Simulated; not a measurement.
# Be2O2, a composed functional: a self-consistent calculation at fixed positions

Program: an electronic-structure code (development build), plane waves with its own PAW datasets. The cell matches entry 9008861 of the Crystallography Open Database, at 1.003 times its volume per atom.

## Input

Lengths are in Å, energies in eV and positions fractional. Keys for the starting density, mixing and convergence are left out.

```yaml
crystal:
  lattice:
    - [2.70095843, 0.0, 0.0]
    - [-1.35047921, 2.33910208, 0.0]
    - [0.0, 0.0, 4.38480278]
  atoms:
    - { symbol: Be, position: [0.33333, 0.66667, 0.0] }
    - { symbol: Be, position: [0.66666, 0.33333, 0.5] }
    - { symbol: O, position: [0.33333, 0.66667, 0.378] }
    - { symbol: O, position: [0.66666, 0.33333, 0.878] }
kpoints:
  mp_grid: { grid: [8, 8, 4], shift: [0.0, 0.0, 0.5] }
magnetization:
  spin_polarized: false
scf:
  occupations: { method: fermi_dirac, width: 0.011 }
  lower_state_search: "off"
hamiltonian:
  pseudopotentials: { kind: paw }
  xc: { exchange: { rpw86: 0.37, b88: 0.63 }, correlation: pbe }
basis:
  ecutwfc: 420
```

## Result

- Free energy: -1334.2510 eV per cell, -333.5627 eV per atom (its zero depends on the PAW datasets)
- Energy extrapolated to zero smearing: -1334.2510 eV per cell
- Valence electrons: 16
- k-points at the start of the run: 20
- Spin: not polarised

Electrons near each atom are the smooth valence density's integral over a sphere (radii in Å: Be 1.31, O 0.95). The spheres may overlap, only waves up to 11 Å⁻¹ are summed, and the values aren't ionic charges.

| Atom | Electrons |
|---|---|
| Be 1 | 4.39 |
| Be 2 | 4.39 |
| O 3 | 5.94 |
| O 4 | 5.94 |

Long-wave Fourier components of the smooth valence density, as its integral over the cell times exp(-iG·r), in electrons:

| h k l | d, Å | Re | Im |
|---|---|---|---|
| 0 1 0 | 2.339 | -4.01 | 0.00 |
| 1 0 0 | 2.339 | -4.01 | 0.00 |
| 1 -1 0 | 2.339 | -4.01 | 0.00 |
| 0 0 2 | 2.192 | 0.63 | 6.99 |
| 0 1 1 | 2.064 | 3.89 | -3.81 |
| 0 1 -1 | 2.064 | -3.89 | -3.81 |
| 1 0 1 | 2.064 | -3.89 | 3.81 |
| 1 0 -1 | 2.064 | 3.89 | 3.81 |
| 1 -1 1 | 2.064 | 3.89 | -3.81 |
| 1 -1 -1 | 2.064 | -3.89 | -3.81 |
| 0 1 2 | 1.600 | -0.08 | -2.09 |
| 0 1 -2 | 1.600 | -0.08 | 2.09 |
| 1 0 2 | 1.600 | -0.08 | -2.09 |
| 1 0 -2 | 1.600 | -0.08 | 2.09 |

This state isn't known to be the ground state.
